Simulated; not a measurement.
# CoSe4SnCu2, LDA with spin-orbit coupling: a self-consistent calculation at fixed positions

Program: an electronic-structure code (development build), plane waves with its own PAW datasets. The cell is strained, with displaced atoms. It was generated, and needn't be a real material.

## Input

Lengths are in Å, energies in eV and positions fractional. Keys for the starting density, mixing and convergence are left out.

```yaml
crystal:
  lattice:
    - [0.047013, 5.591078, 0.094369]
    - [5.618675, 0.047013, 0.04782]
    - [2.785111, 2.724848, -5.582886]
  atoms:
    - { symbol: Co, position: [0.047335, 0.002694, 0.009623] }
    - { symbol: Se, position: [0.417098, 0.363607, 0.717502] }
    - { symbol: Se, position: [0.590962, 0.107729, 0.262678] }
    - { symbol: Se, position: [0.875806, 0.851701, 0.782655] }
    - { symbol: Se, position: [0.12647, 0.585556, 0.297969] }
    - { symbol: Sn, position: [0.424496, 0.464785, 0.020504] }
    - { symbol: Cu, position: [0.76142, 0.306303, 0.49087] }
    - { symbol: Cu, position: [0.191314, 0.77174, 0.537931] }
kpoints:
  mp_grid: { grid: [4, 4, 3], shift: [0.5, 0.5, 0.0] }
magnetization:
  noncollinear: true
  spin_orbit: true
scf:
  occupations: { method: fermi_dirac }
hamiltonian:
  pseudopotentials: { kind: paw_fr }
  xc: lda
basis:
  ecutwfc: 420
```

## Result

- Free energy: -45588.5228 eV per cell, -5698.5653 eV per atom (its zero depends on the PAW datasets)
- Energy extrapolated to zero smearing: -45588.3730 eV per cell
- Valence electrons: 133
- k-points at the start of the run: 24
- Spin: spinor wavefunctions, with every site's spin moment under 0.01 μB

Electrons near each atom are the smooth valence density's integral over a sphere (radii in Å: Co 1.39, Se 1.40, Sn 1.40, Cu 1.40). The spheres may overlap, only waves up to 11 Å⁻¹ are summed, and the values aren't ionic charges.

| Atom | Electrons |
|---|---|
| Co 1 | 16.30 |
| Se 2 | 15.44 |
| Se 3 | 15.05 |
| Se 4 | 15.18 |
| Se 5 | 15.39 |
| Sn 6 | 12.56 |
| Cu 7 | 19.01 |
| Cu 8 | 18.84 |

Long-wave Fourier components of the smooth valence density, as its integral over the cell times exp(-iG·r), in electrons:

| h k l | d, Å | Re | Im |
|---|---|---|---|
| 0 0 1 | 5.651 | -12.7 | 0.81 |
| 1 0 0 | 5.077 | 7.84 | -7.86 |
| 0 1 0 | 5.064 | -1.19 | -2.71 |
| 0 1 1 | 4.998 | 6.35 | 1.03 |
| 1 0 1 | 4.944 | -0.98 | -3.18 |
| 1 1 1 | 3.995 | -10.1 | 8.99 |
| 1 -1 0 | 3.930 | -6.90 | -17.9 |
| 1 1 0 | 3.318 | 42.0 | 43.7 |
| 1 -1 -1 | 3.244 | 43.8 | -29.9 |
| 1 1 2 | 3.208 | 45.5 | -53.9 |
| 1 -1 1 | 3.208 | 60.4 | 48.4 |
| 1 0 -1 | 3.173 | 1.00 | -5.94 |
| 0 1 -1 | 3.153 | 19.4 | -0.95 |
| 0 1 2 | 3.105 | 0.37 | -0.50 |

A later search on this cell and these settings reached a lower state, so the state above isn't the ground state.
